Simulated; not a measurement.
# Tm2Br2P4H4, r2SCAN: a self-consistent calculation at fixed positions

Program: an electronic-structure code (development build), plane waves with its own PAW datasets. The cell is disordered. It was generated, and needn't be a real material.

## Input

Lengths are in Å, energies in eV and positions fractional. Keys for the starting density, mixing and convergence are left out.

```yaml
crystal:
  lattice:
    - [5.787751, -1.366175, 0.311809]
    - [1.06672, 7.280517, 0.676187]
    - [-0.205183, -0.125852, 4.334124]
  atoms:
    - { symbol: Tm, position: [0.444081, 0.677556, 0.266701] }
    - { symbol: Tm, position: [0.618659, 0.039709, 0.726671] }
    - { symbol: Br, position: [0.099436, 0.846354, 0.829063] }
    - { symbol: Br, position: [0.642638, 0.446509, 0.792069] }
    - { symbol: P, position: [0.97374, 0.571466, 0.467721] }
    - { symbol: P, position: [0.86774, 0.25575, 0.200692] }
    - { symbol: H, position: [0.793724, 0.768386, 0.552786] }
    - { symbol: H, position: [0.773915, 0.744634, 0.88739] }
    - { symbol: P, position: [0.415367, 0.270361, 0.226972] }
    - { symbol: P, position: [0.152667, 0.191429, 0.816266] }
    - { symbol: H, position: [0.137071, 0.327483, 0.423445] }
    - { symbol: H, position: [0.805827, 0.91903, 0.199029] }
kpoints:
  mp_grid: { grid: [3, 3, 4], shift: [0.5, 0.5, 0.0] }
magnetization:
  spin_polarized: false
scf:
  occupations: { method: fermi_dirac }
  lower_state_search: standard
hamiltonian:
  pseudopotentials: { kind: paw }
  xc: r2scan
total_charge: 2
basis:
  ecutwfc: 500
```

## Result

- Free energy: -34544.4380 eV per cell, -2878.7032 eV per atom (its zero depends on the PAW datasets)
- Energy extrapolated to zero smearing: -34544.1101 eV per cell
- Valence electrons: 82
- k-points at the start of the run: 19
- Spin: not polarised

Electrons near each atom are the smooth valence density's integral over a sphere (radii in Å: Tm 1.40, Br 1.40, P 1.39, H 0.66). The spheres may overlap, only waves up to 11 Å⁻¹ are summed, and the values aren't ionic charges.

| Atom | Electrons |
|---|---|
| Tm 1 | 20.66 |
| Tm 2 | 20.70 |
| Br 3 | 6.03 |
| Br 4 | 6.15 |
| P 5 | 4.13 |
| P 6 | 4.21 |
| H 7 | 0.57 |
| H 8 | 0.54 |
| P 9 | 4.32 |
| P 10 | 4.20 |
| H 11 | 0.55 |
| H 12 | 0.52 |

Long-wave Fourier components of the smooth valence density, as its integral over the cell times exp(-iG·r), in electrons:

| h k l | d, Å | Re | Im |
|---|---|---|---|
| 0 1 0 | 7.353 | 6.47 | 7.79 |
| 1 0 0 | 5.934 | -26.4 | 8.21 |
| 1 -1 0 | 4.815 | -10.7 | 18.2 |
| 1 1 0 | 4.444 | 5.34 | 2.08 |
| 0 0 1 | 4.333 | -2.32 | 3.98 |
| 0 1 1 | 3.830 | 16.7 | 21.9 |
| 0 2 0 | 3.676 | -0.25 | -17.6 |
| 0 1 -1 | 3.643 | -13.9 | -26.0 |
| 1 0 1 | 3.529 | -13.8 | 3.34 |
| 1 0 -1 | 3.471 | 18.4 | -6.25 |
| 1 -1 -1 | 3.259 | -10.1 | 8.67 |
| 1 -2 0 | 3.247 | -3.39 | -1.15 |
| 1 -1 1 | 3.184 | 17.7 | -16.7 |
| 1 1 1 | 3.179 | -17.1 | -18.7 |

This state isn't known to be the ground state.
